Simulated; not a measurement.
# CdSc, a composed functional: a self-consistent calculation at fixed positions

Program: an electronic-structure code (development build), plane waves with its own PAW datasets. The cell is a known structure type with other elements put in, then strained and with its atoms displaced. It was generated, and needn't be a real material.

## Input

Lengths are in Å, energies in eV and positions fractional. Keys for the starting density, mixing and convergence are left out.

```yaml
crystal:
  lattice:
    - [3.222099, 0.041171, 0.036435]
    - [0.041171, 3.218926, -0.026922]
    - [0.048279, -0.035674, 4.222491]
  atoms:
    - { symbol: Cd, position: [0.964246, 0.039995, 0.006416] }
    - { symbol: Sc, position: [0.569026, 0.555939, 0.561658] }
kpoints:
  mp_grid: { grid: [4, 4, 3], shift: [0, 0, 0] }
magnetization:
  spin_polarized: false
scf:
  occupations: { method: fermi_dirac }
hamiltonian:
  pseudopotentials: { kind: paw }
  xc:
    exchange: pbe
    correlation: pbe
    exx: { coeff: 0.268, omega: 0.102 }
basis:
  ecutwfc: 420
```

## Result

The hybrid ran on the mesh above. Its free energy and density were then corrected to a 6×6×4 mesh, by adding the change that a PBE run showed between the two meshes.

- Free energy: -10394.4971 eV per cell, -5197.2485 eV per atom (its zero depends on the PAW datasets)
- Valence electrons: 31
- k-points at the start of the run: 26
- Spin: not polarised

Electrons near each atom are the smooth valence density's integral over a sphere (radii in Å: Cd 1.40, Sc 1.40). The spheres may overlap, only waves up to 11 Å⁻¹ are summed, and the values aren't ionic charges.

| Atom | Electrons |
|---|---|
| Cd 1 | 18.92 |
| Sc 2 | 9.41 |

Long-wave Fourier components of the smooth valence density, as its integral over the cell times exp(-iG·r), in electrons:

| h k l | d, Å | Re | Im |
|---|---|---|---|
| 0 0 1 | 4.221 | 8.80 | 2.38 |
| 1 0 0 | 3.221 | 7.81 | 5.94 |
| 0 1 0 | 3.218 | 7.53 | -1.25 |
| 1 0 1 | 2.590 | 15.5 | -1.72 |
| 0 1 -1 | 2.581 | 17.1 | -2.33 |
| 0 1 1 | 2.538 | 15.2 | -6.94 |
| 1 0 -1 | 2.533 | 16.6 | 2.82 |
| 1 1 0 | 2.306 | 14.2 | -3.73 |
| 1 -1 0 | 2.248 | 14.1 | 4.42 |
| 0 0 2 | 2.111 | 12.8 | -3.86 |
| 1 1 1 | 2.027 | 7.65 | 3.27 |
| 1 1 -1 | 2.020 | 5.44 | 1.77 |
| 1 -1 1 | 2.007 | 4.65 | 5.76 |
| 1 -1 -1 | 1.961 | 3.94 | 3.23 |

This state isn't known to be the ground state.
